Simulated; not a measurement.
# Cu8W2Co2, PBE: a self-consistent calculation at fixed positions

Program: an electronic-structure code (development build), plane waves with its own PAW datasets. The cell is disordered. It was generated, and needn't be a real material.

## Input

Lengths are in Å, energies in eV and positions fractional. Keys for the starting density, mixing and convergence are left out.

```yaml
crystal:
  lattice:
    - [6.275319, -0.570788, -0.324332]
    - [0.507321, 4.375495, -4.098958]
    - [0.100955, 1.533019, 5.326386]
  atoms:
    - { symbol: Cu, position: [0.90072, 0.029475, 0.19098] }
    - { symbol: Cu, position: [0.189687, 0.956453, 0.469821] }
    - { symbol: Cu, position: [0.553232, 0.258607, 0.581052] }
    - { symbol: Cu, position: [0.645237, 0.27519, 0.050777] }
    - { symbol: W, position: [0.262035, 0.431851, 0.976729] }
    - { symbol: W, position: [0.452789, 0.908565, 0.09301] }
    - { symbol: Cu, position: [0.880072, 0.485348, 0.789086] }
    - { symbol: Cu, position: [0.729781, 0.844185, 0.728628] }
    - { symbol: Cu, position: [0.028394, 0.452432, 0.368803] }
    - { symbol: Cu, position: [0.40747, 0.610175, 0.497895] }
    - { symbol: Co, position: [0.761365, 0.696459, 0.251641] }
    - { symbol: Co, position: [0.109738, 0.806995, 0.793566] }
kpoints:
  mp_grid: { grid: [3, 4, 4], shift: [0.5, 0.0, 0.0] }
magnetization:
  spin_polarized: false
scf:
  occupations: { method: fermi_dirac }
  lower_state_search: "off"
hamiltonian:
  pseudopotentials: { kind: paw }
  xc: pbe
basis:
  ecutwfc: 420
```

## Result

- Free energy: -84013.5515 eV per cell, -7001.1293 eV per atom (its zero depends on the PAW datasets)
- Energy extrapolated to zero smearing: -84013.3184 eV per cell
- Valence electrons: 214
- k-points at the start of the run: 26
- Spin: not polarised

Electrons near each atom are the smooth valence density's integral over a sphere (radii in Å: Cu 1.40, W 1.40, Co 1.39). The spheres may overlap, only waves up to 11 Å⁻¹ are summed, and the values aren't ionic charges.

| Atom | Electrons |
|---|---|
| Cu 1 | 18.62 |
| Cu 2 | 18.43 |
| Cu 3 | 18.46 |
| Cu 4 | 18.63 |
| W 5 | 12.03 |
| W 6 | 12.17 |
| Cu 7 | 18.58 |
| Cu 8 | 18.71 |
| Cu 9 | 18.59 |
| Cu 10 | 18.57 |
| Co 11 | 16.61 |
| Co 12 | 16.68 |

Long-wave Fourier components of the smooth valence density, as its integral over the cell times exp(-iG·r), in electrons:

| h k l | d, Å | Re | Im |
|---|---|---|---|
| 1 0 0 | 6.296 | 7.69 | 20.9 |
| 0 1 0 | 5.365 | -7.90 | 16.1 |
| 0 0 1 | 4.942 | -12.4 | -0.38 |
| 0 1 -1 | 4.896 | 16.8 | -2.84 |
| 1 1 0 | 4.148 | 8.86 | 13.3 |
| 1 -1 0 | 4.022 | -9.07 | -16.2 |
| 1 1 -1 | 3.991 | 6.78 | 15.0 |
| 1 0 -1 | 3.958 | 2.16 | 28.2 |
| 1 0 1 | 3.821 | 4.69 | 17.4 |
| 1 -1 1 | 3.750 | 15.4 | -6.55 |
| 2 0 0 | 3.148 | -3.24 | -5.53 |
| 0 1 1 | 3.020 | -3.99 | -17.9 |
| 0 2 -1 | 2.988 | 16.0 | 32.6 |
| 0 1 -2 | 2.767 | 9.78 | -6.76 |

This state isn't known to be the ground state.
